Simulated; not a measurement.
# K2SnCl6, PBEsol: a self-consistent calculation at fixed positions

Program: an electronic-structure code (development build), plane waves with its own PAW datasets. The cell matches entry 1010077 of the Crystallography Open Database, at 1.029 times its volume per atom.

## Input

Lengths are in Å, energies in eV and positions fractional. Keys for the starting density, mixing and convergence are left out.

```yaml
crystal:
  lattice:
    - [0.0, 5.027634, 5.027634]
    - [5.027634, 0.0, 5.027634]
    - [5.027634, 5.027634, 0.0]
  atoms:
    - { symbol: K, position: [0.25, 0.25, 0.25] }
    - { symbol: K, position: [0.75, 0.75, 0.75] }
    - { symbol: Sn, position: [0.0, 0.0, 0.0] }
    - { symbol: Cl, position: [0.755, 0.245, 0.245] }
    - { symbol: Cl, position: [0.245, 0.755, 0.245] }
    - { symbol: Cl, position: [0.245, 0.755, 0.755] }
    - { symbol: Cl, position: [0.755, 0.245, 0.755] }
    - { symbol: Cl, position: [0.245, 0.245, 0.755] }
    - { symbol: Cl, position: [0.755, 0.755, 0.245] }
kpoints:
  mp_grid: { grid: [3, 3, 3], shift: [0.0, 0.0, 0.0] }
magnetization:
  spin_polarized: false
scf:
  occupations: { method: fermi_dirac, width: 0.03 }
  lower_state_search: "off"
hamiltonian:
  pseudopotentials: { kind: paw }
  xc: pbesol
basis:
  ecutwfc: 420
```

## Result

- Free energy: -15359.8092 eV per cell, -1706.6455 eV per atom (its zero depends on the PAW datasets)
- Energy extrapolated to zero smearing: -15359.8092 eV per cell
- Valence electrons: 74
- k-points at the start of the run: 4
- Spin: not polarised

Electrons near each atom are the smooth valence density's integral over a sphere (radii in Å: K 1.40, Sn 1.40, Cl 1.28). The spheres may overlap, only waves up to 11 Å⁻¹ are summed, and the values aren't ionic charges.

| Atom | Electrons |
|---|---|
| K 1 | 7.77 |
| K 2 | 7.77 |
| Sn 3 | 12.26 |
| Cl 4 | 6.19 |
| Cl 5 | 6.19 |
| Cl 6 | 6.19 |
| Cl 7 | 6.19 |
| Cl 8 | 6.19 |
| Cl 9 | 6.19 |

Long-wave Fourier components of the smooth valence density, as its integral over the cell times exp(-iG·r), in electrons:

| h k l | d, Å | Re | Im |
|---|---|---|---|
| 0 0 1 | 5.805 | 12.7 | 0.00 |
| 0 1 0 | 5.805 | 12.7 | 0.00 |
| 1 0 0 | 5.805 | 12.7 | 0.00 |
| 1 1 1 | 5.805 | 12.7 | 0.00 |
| 0 1 1 | 5.028 | 8.13 | 0.00 |
| 1 0 1 | 5.028 | 8.13 | 0.00 |
| 1 1 0 | 5.028 | 8.13 | 0.00 |
| 1 2 1 | 3.555 | 11.9 | 0.00 |
| 2 1 1 | 3.555 | 11.9 | 0.00 |
| 0 1 -1 | 3.555 | 11.9 | 0.00 |
| 1 0 -1 | 3.555 | 11.9 | 0.00 |
| 1 1 2 | 3.555 | 11.9 | 0.00 |
| 1 -1 0 | 3.555 | 11.9 | 0.00 |
| 1 1 -1 | 3.032 | 7.87 | 0.00 |

This state isn't known to be the ground state.
